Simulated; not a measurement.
# K2O4Cr2, PBE +U: a self-consistent calculation at fixed positions

Program: an electronic-structure code (development build), plane waves with its own PAW datasets. The cell is strained, with displaced atoms. It was generated, and needn't be a real material.

## Input

Lengths are in Å, energies in eV and positions fractional. Keys for the starting density, mixing and convergence are left out.

```yaml
crystal:
  lattice:
    - [4.619923, 2.66408, 0.000357]
    - [-1.542071, 2.667712, -0.001409]
    - [-1.539292, 0.887653, 6.033498]
  atoms:
    - { symbol: K, position: [0.00177, 0.992938, 0.017108] }
    - { symbol: K, position: [0.50258, 0.502769, 0.01849] }
    - { symbol: O, position: [0.116441, 0.68745, 0.671411] }
    - { symbol: O, position: [0.60525, 0.124639, 0.678297] }
    - { symbol: O, position: [0.41412, 0.853649, 0.321243] }
    - { symbol: O, position: [0.905567, 0.368312, 0.3078] }
    - { symbol: Cr, position: [0.229024, 0.262863, 0.48391], spin: 3, spin_axis: [-0.33047, 0.02268, 0.94355] }
    - { symbol: Cr, position: [0.747305, 0.772206, 0.488241], spin: 3, spin_axis: [0.90308, -0.2884, 0.31825] }
kpoints:
  mp_grid: { grid: [4, 6, 3], shift: [0.0, 0.0, 0.0] }
magnetization:
  noncollinear: true
  spin_orbit: false
scf:
  occupations: { method: cold, width: 0.243 }
hamiltonian:
  pseudopotentials: { kind: paw }
  xc: pbe
  hubbard:
    projectors: all-electron-ortho-atomic
    sites: [{ species: Cr, l: d, u_eff: 6.49 }]
basis:
  ecutwfc: 420
```

## Result

- Free energy: -12097.3421 eV per cell, -1512.1678 eV per atom (its zero depends on the PAW datasets)
- Energy extrapolated to zero smearing: -12097.3421 eV per cell
- Valence electrons: 70
- k-points at the start of the run: 72
- Spin: spinor wavefunctions
- Total spin moment of the cell: about (2.5, -1.1, 5.4) μB

Electrons near each atom are the smooth valence density's integral over a sphere (radii in Å: K 1.40, O 0.95, Cr 1.40). The spheres may overlap, only waves up to 11 Å⁻¹ are summed, and the values aren't ionic charges. The spin moments are the program's own, under a smooth weight round each atom that overlaps its neighbours', so an atom can show some of a neighbour's spin and they needn't add up to the total.

| Atom | Electrons | Spin moment (x, y, z), μB |
|---|---|---|
| K 1 | 8.01 | 0.00, 0.00, 0.00 |
| K 2 | 8.01 | 0.00, 0.00, 0.00 |
| O 3 | 5.69 | 0.07, -0.03, 0.16 |
| O 4 | 5.65 | 0.04, -0.02, 0.08 |
| O 5 | 5.74 | 0.10, -0.04, 0.21 |
| O 6 | 5.76 | 0.11, -0.05, 0.24 |
| Cr 7 | 13.62 | 1.14, -0.53, 2.49 |
| Cr 8 | 13.56 | 1.14, -0.53, 2.50 |

Eigenvalues of the Hubbard occupation matrices (spin and orbital together):

- Cr 7 3d: 0.05 0.06 0.07 0.18 0.21 0.34 0.36 0.99 0.99 0.99
- Cr 8 3d: 0.05 0.06 0.07 0.17 0.21 0.34 0.37 0.99 0.99 0.99

Long-wave Fourier components of the smooth valence density, as its integral over the cell times exp(-iG·r), in electrons:

| h k l | d, Å | Re | Im |
|---|---|---|---|
| 0 0 1 | 6.034 | -19.3 | -4.08 |
| 1 0 0 | 5.276 | 0.91 | 0.09 |
| 1 0 -1 | 4.294 | -1.10 | 0.68 |
| 1 0 1 | 3.713 | -0.64 | -0.06 |
| 0 0 2 | 3.017 | 16.3 | 0.18 |
| 0 1 0 | 2.986 | 1.69 | 1.52 |
| 0 1 1 | 2.985 | -2.12 | 1.16 |
| 1 0 -2 | 2.801 | 0.74 | -0.06 |
| 1 -1 -1 | 2.640 | -5.63 | -1.11 |
| 1 1 0 | 2.639 | -8.18 | 0.37 |
| 2 0 0 | 2.638 | -2.72 | -3.32 |
| 1 -1 0 | 2.561 | 9.55 | 3.03 |
| 2 0 -1 | 2.558 | 9.25 | 4.34 |
| 1 1 1 | 2.558 | 10.7 | 1.21 |

This state isn't known to be the ground state.
